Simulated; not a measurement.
# S6B2Tl2, PBE0: a self-consistent calculation at fixed positions

Program: an electronic-structure code (development build), plane waves with its own PAW datasets. The cell is a known structure type with other elements put in, at an estimated volume. It was generated, and needn't be a real material.

## Input

Lengths are in Å, energies in eV and positions fractional. Keys for the starting density, mixing and convergence are left out.

```yaml
crystal:
  lattice:
    - [-2.755876, 0.0, 6.224864]
    - [5.970222, 0.0, 0.0]
    - [1.607173, 5.862073, 3.112432]
  atoms:
    - { symbol: S, position: [0.07831, 0.09689, 0.86722] }
    - { symbol: S, position: [0.94553, 0.46411, 0.13278] }
    - { symbol: B, position: [0.7241, 0.8051, 0.0478] }
    - { symbol: B, position: [0.7719, 0.3529, 0.9522] }
    - { symbol: S, position: [0.51661, 0.96001, 0.10538] }
    - { symbol: S, position: [0.62199, 0.56539, 0.89462] }
    - { symbol: S, position: [0.69343, 0.57983, 0.33474] }
    - { symbol: S, position: [0.02817, 0.41457, 0.66526] }
    - { symbol: Tl, position: [0.11348, 0.0855, 0.35108] }
    - { symbol: Tl, position: [0.46456, 0.93658, 0.64892] }
kpoints:
  mp_grid: { grid: [2, 2, 2], shift: [0, 0, 0] }
magnetization:
  spin_polarized: false
scf:
  occupations: { method: gaussian, width: 0.1485 }
hamiltonian:
  pseudopotentials: { kind: paw }
  xc: pbe0
basis:
  ecutwfc: 420
```

## Result

The hybrid ran on the mesh above. Its free energy and density were then corrected to a 4×4×3 mesh, by adding the change that a PBE run showed between the two meshes.

- Free energy: -28621.0832 eV per cell, -2862.1083 eV per atom (its zero depends on the PAW datasets)
- Valence electrons: 68
- k-points at the start of the run: 6
- Spin: not polarised

Electrons near each atom are the smooth valence density's integral over a sphere (radii in Å: S 1.32, B 1.15, Tl 1.40). The spheres may overlap, only waves up to 11 Å⁻¹ are summed, and the values aren't ionic charges.

| Atom | Electrons |
|---|---|
| S 1 | 5.29 |
| S 2 | 5.29 |
| B 3 | 2.96 |
| B 4 | 2.96 |
| S 5 | 5.47 |
| S 6 | 5.47 |
| S 7 | 5.30 |
| S 8 | 5.30 |
| Tl 9 | 11.13 |
| Tl 10 | 11.13 |

Long-wave Fourier components of the smooth valence density, as the integral over the cell of the density times exp(-iG·r), in electrons:

| h k l | d, Å | Re | Im |
|---|---|---|---|
| 0 0 1 | 5.862 | 1.08 | 0.00 |
| 1 0 0 | 5.498 | 1.02 | 2.07 |
| 1 0 1 | 5.498 | 1.02 | 2.07 |
| 0 1 0 | 4.949 | 9.15 | -1.67 |
| 0 1 1 | 4.949 | -9.15 | 1.67 |
| 1 -1 1 | 3.933 | -5.06 | -9.80 |
| 1 -1 -1 | 3.933 | 5.06 | 9.80 |
| 1 0 2 | 3.310 | -1.40 | 13.8 |
| 1 0 -1 | 3.310 | -1.40 | 13.8 |
| 2 -1 0 | 3.221 | 12.3 | -1.58 |
| 2 -1 1 | 3.221 | -12.3 | 1.58 |
| 0 1 2 | 3.178 | 3.99 | -0.35 |
| 0 1 -1 | 3.178 | -3.99 | 0.35 |
| 2 0 1 | 3.112 | -7.35 | 6.88 |

This state isn't known to be the ground state.
